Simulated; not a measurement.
# Zr2Cu, PBE0: a self-consistent calculation at fixed positions

Program: an electronic-structure code (development build), plane waves with its own PAW datasets. The cell is a known structure type with other elements put in, at an estimated volume. It was generated, and needn't be a real material.

## Input

Lengths are in Å, energies in eV and positions fractional. Keys for the starting density, mixing and convergence are left out.

```yaml
crystal:
  lattice:
    - [0.0, 3.092073, 0.0]
    - [3.092073, 0.0, 0.0]
    - [1.546037, 1.546037, -5.716536]
  atoms:
    - { symbol: Zr, position: [0.33, 0.33, 0.34] }
    - { symbol: Zr, position: [0.67, 0.67, 0.66] }
    - { symbol: Cu, position: [0.0, 0.0, 0.0] }
kpoints:
  mp_grid: { grid: [4, 4, 2], shift: [0, 0, 0] }
magnetization:
  spin_polarized: false
scf:
  occupations: { method: fermi_dirac }
hamiltonian:
  pseudopotentials: { kind: paw }
  xc: pbe0
basis:
  ecutwfc: 420
```

## Result

The hybrid ran on the mesh above. Its free energy and density were then corrected to a 6×6×3 mesh, by adding the change that a PBE run showed between the two meshes.

- Free energy: -14995.5533 eV per cell, -4998.5178 eV per atom (its zero depends on the PAW datasets)
- Valence electrons: 43
- k-points at the start of the run: 14
- Spin: not polarised

Electrons near each atom are the smooth valence density's integral over a sphere (radii in Å: Zr 1.40, Cu 1.40). The spheres may overlap, only waves up to 11 Å⁻¹ are summed, and the values aren't ionic charges.

| Atom | Electrons |
|---|---|
| Zr 1 | 10.21 |
| Zr 2 | 10.21 |
| Cu 3 | 18.57 |

Long-wave Fourier components of the smooth valence density, as its integral over the cell times exp(-iG·r), in electrons:

| h k l | d, Å | Re | Im |
|---|---|---|---|
| 0 0 1 | 5.716 | 7.14 | 0.00 |
| 0 1 0 | 2.985 | 8.99 | 0.00 |
| 0 1 1 | 2.985 | 8.99 | 0.00 |
| 1 0 0 | 2.985 | 8.99 | 0.00 |
| 1 0 1 | 2.985 | 8.99 | 0.00 |
| 0 0 2 | 2.858 | 9.75 | 0.00 |
| 0 1 2 | 2.401 | 21.6 | 0.00 |
| 0 1 -1 | 2.401 | 21.6 | 0.00 |
| 1 0 2 | 2.401 | 21.6 | 0.00 |
| 1 0 -1 | 2.401 | 21.6 | 0.00 |
| 1 -1 0 | 2.186 | 19.6 | 0.00 |
| 1 1 1 | 2.186 | 19.6 | 0.00 |
| 1 1 0 | 2.042 | 8.17 | 0.00 |
| 1 1 2 | 2.042 | 8.16 | 0.00 |

This state isn't known to be the ground state.
